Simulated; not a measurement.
# P6Eu6, r2SCAN: a self-consistent calculation at fixed positions

Program: an electronic-structure code (development build), plane waves with its own PAW datasets. The cell is a known structure type with other elements put in, then strained and with its atoms displaced. It was generated, and needn't be a real material.

## Input

Lengths are in Å, energies in eV and positions fractional. Keys for the starting density, mixing and convergence are left out.

```yaml
crystal:
  lattice:
    - [4.021347, 7.048169, 0.073654]
    - [-4.134233, 7.113343, -0.08293]
    - [0.117458, -0.004017, 6.132776]
  atoms:
    - { symbol: P, position: [0.331999, 0.338218, 0.19228] }
    - { symbol: P, position: [0.329897, 0.338359, 0.803798] }
    - { symbol: P, position: [0.669301, 0.668012, 0.189213] }
    - { symbol: P, position: [0.664216, 0.673412, 0.806442] }
    - { symbol: P, position: [0.011341, 0.001685, 0.315142] }
    - { symbol: P, position: [0.987925, 0.001015, 0.695702] }
    - { symbol: Eu, position: [0.296434, 0.700588, 0.999474] }
    - { symbol: Eu, position: [0.698481, 0.005028, 0.003624] }
    - { symbol: Eu, position: [0.994404, 0.300224, 0.996477] }
    - { symbol: Eu, position: [0.632895, 0.361159, 0.501094] }
    - { symbol: Eu, position: [0.369611, 0.000101, 0.495796] }
    - { symbol: Eu, position: [0.000841, 0.634251, 0.493023] }
kpoints:
  mp_grid: { grid: [3, 3, 3], shift: [0.5, 0.0, 0.0] }
magnetization:
  spin_polarized: false
scf:
  occupations: { method: fermi_dirac }
  lower_state_search: standard
hamiltonian:
  pseudopotentials: { kind: paw }
  xc: r2scan
basis:
  ecutwfc: 500
```

## Result

- Free energy: -57205.8616 eV per cell, -4767.1551 eV per atom (its zero depends on the PAW datasets)
- Energy extrapolated to zero smearing: -57205.3838 eV per cell
- Valence electrons: 132
- k-points at the start of the run: 14
- Spin: not polarised

Electrons near each atom are the smooth valence density's integral over a sphere (radii in Å: P 1.39, Eu 1.40). The spheres may overlap, only waves up to 11 Å⁻¹ are summed, and the values aren't ionic charges.

| Atom | Electrons |
|---|---|
| P 1 | 4.44 |
| P 2 | 4.44 |
| P 3 | 4.46 |
| P 4 | 4.45 |
| P 5 | 4.47 |
| P 6 | 4.48 |
| Eu 7 | 14.67 |
| Eu 8 | 14.68 |
| Eu 9 | 14.67 |
| Eu 10 | 14.64 |
| Eu 11 | 14.64 |
| Eu 12 | 14.64 |

Long-wave Fourier components of the smooth valence density, as the integral over the cell of the density times exp(-iG·r), in electrons:

| h k l | d, Å | Re | Im |
|---|---|---|---|
| 0 1 0 | 7.113 | 1.10 | -0.58 |
| 1 1 0 | 7.080 | 1.26 | 1.24 |
| 1 0 0 | 7.016 | 0.69 | 0.41 |
| 0 0 1 | 6.129 | 2.74 | -0.69 |
| 0 1 -1 | 4.723 | 3.44 | 0.33 |
| 1 0 1 | 4.692 | 4.43 | 0.32 |
| 1 1 -1 | 4.636 | 4.98 | -1.32 |
| 1 1 1 | 4.632 | 5.47 | 0.20 |
| 0 1 1 | 4.567 | 4.73 | -0.19 |
| 1 0 -1 | 4.543 | 5.29 | 0.38 |
| 1 2 0 | 4.113 | -16.2 | -1.09 |
| 1 -1 0 | 4.075 | -18.3 | 0.27 |
| 2 1 0 | 4.057 | -15.3 | -0.77 |
| 0 2 0 | 3.557 | 1.04 | -0.51 |

This state isn't known to be the ground state. Spin polarisation was switched off, and a magnetic state may lie much lower.
